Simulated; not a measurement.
# Lu5Zn5ErTl, PBE: a self-consistent calculation at fixed positions

Program: an electronic-structure code (development build), plane waves with its own PAW datasets. The cell is a stack of two films. It was generated, and needn't be a real material.

## Input

Lengths are in Å, energies in eV and positions fractional. Keys for the starting density, mixing and convergence are left out.

```yaml
crystal:
  lattice:
    - [3.576998, 0.025922, -0.05547]
    - [0.025922, 3.723159, -0.175151]
    - [-0.320142, -1.010875, 21.450892]
  atoms:
    - { symbol: Lu, position: [0.668827, 0.833495, 0.040583] }
    - { symbol: Lu, position: [0.735765, 0.793086, 0.200837] }
    - { symbol: Lu, position: [0.719453, 0.824195, 0.354489] }
    - { symbol: Lu, position: [0.737371, 0.787612, 0.510233] }
    - { symbol: Lu, position: [0.723216, 0.78665, 0.671427] }
    - { symbol: Zn, position: [0.214318, 0.306526, 0.119229] }
    - { symbol: Zn, position: [0.223015, 0.33762, 0.275129] }
    - { symbol: Zn, position: [0.200864, 0.296422, 0.435506] }
    - { symbol: Zn, position: [0.196677, 0.311924, 0.59176] }
    - { symbol: Zn, position: [0.17548, 0.322529, 0.748813] }
    - { symbol: Er, position: [0.608694, 0.900022, 0.855848] }
    - { symbol: Tl, position: [0.090975, 0.412615, 0.950063] }
kpoints:
  mp_grid: { grid: [5, 5, 1], shift: [0.5, 0.0, 0.5] }
magnetization:
  spin_polarized: false
scf:
  occupations: { method: fermi_dirac }
  lower_state_search: "off"
hamiltonian:
  pseudopotentials: { kind: paw }
  xc: pbe
basis:
  ecutwfc: 420
```

## Result

- Free energy: -113790.5682 eV per cell, -9482.5473 eV per atom (its zero depends on the PAW datasets)
- Energy extrapolated to zero smearing: -113790.1642 eV per cell
- Valence electrons: 220
- k-points at the start of the run: 13
- Spin: not polarised

Electrons near each atom are the smooth valence density's integral over a sphere (radii in Å: Lu 1.40, Zn 1.40, Er 1.40, Tl 1.40). The spheres may overlap, only waves up to 11 Å⁻¹ are summed, and the values aren't ionic charges.

| Atom | Electrons |
|---|---|
| Lu 1 | 22.83 |
| Lu 2 | 22.82 |
| Lu 3 | 22.82 |
| Lu 4 | 22.81 |
| Lu 5 | 22.78 |
| Zn 6 | 11.23 |
| Zn 7 | 11.27 |
| Zn 8 | 11.26 |
| Zn 9 | 11.22 |
| Zn 10 | 11.10 |
| Er 11 | 19.94 |
| Tl 12 | 11.47 |

Long-wave Fourier components of the smooth valence density, as its integral over the cell times exp(-iG·r), in electrons:

| h k l | d, Å | Re | Im |
|---|---|---|---|
| 0 0 1 | 21.373 | -8.61 | -11.1 |
| 0 0 2 | 10.686 | 1.69 | -8.24 |
| 0 0 3 | 7.124 | 4.44 | -0.53 |
| 0 0 4 | 5.343 | -0.34 | 2.23 |
| 0 0 5 | 4.274 | -7.65 | -14.9 |
| 0 1 -1 | 3.715 | -2.95 | -4.32 |
| 0 1 0 | 3.711 | 19.5 | 51.4 |
| 0 1 -2 | 3.612 | -5.12 | -5.07 |
| 0 1 1 | 3.599 | 11.3 | -3.56 |
| 1 0 0 | 3.576 | -10.9 | 52.5 |
| 0 0 6 | 3.562 | 30.5 | -39.7 |
| 1 0 -1 | 3.544 | -16.1 | -2.80 |
| 1 0 1 | 3.510 | -2.44 | -6.72 |
| 0 1 -3 | 3.425 | -1.95 | 10.4 |

This state isn't known to be the ground state.
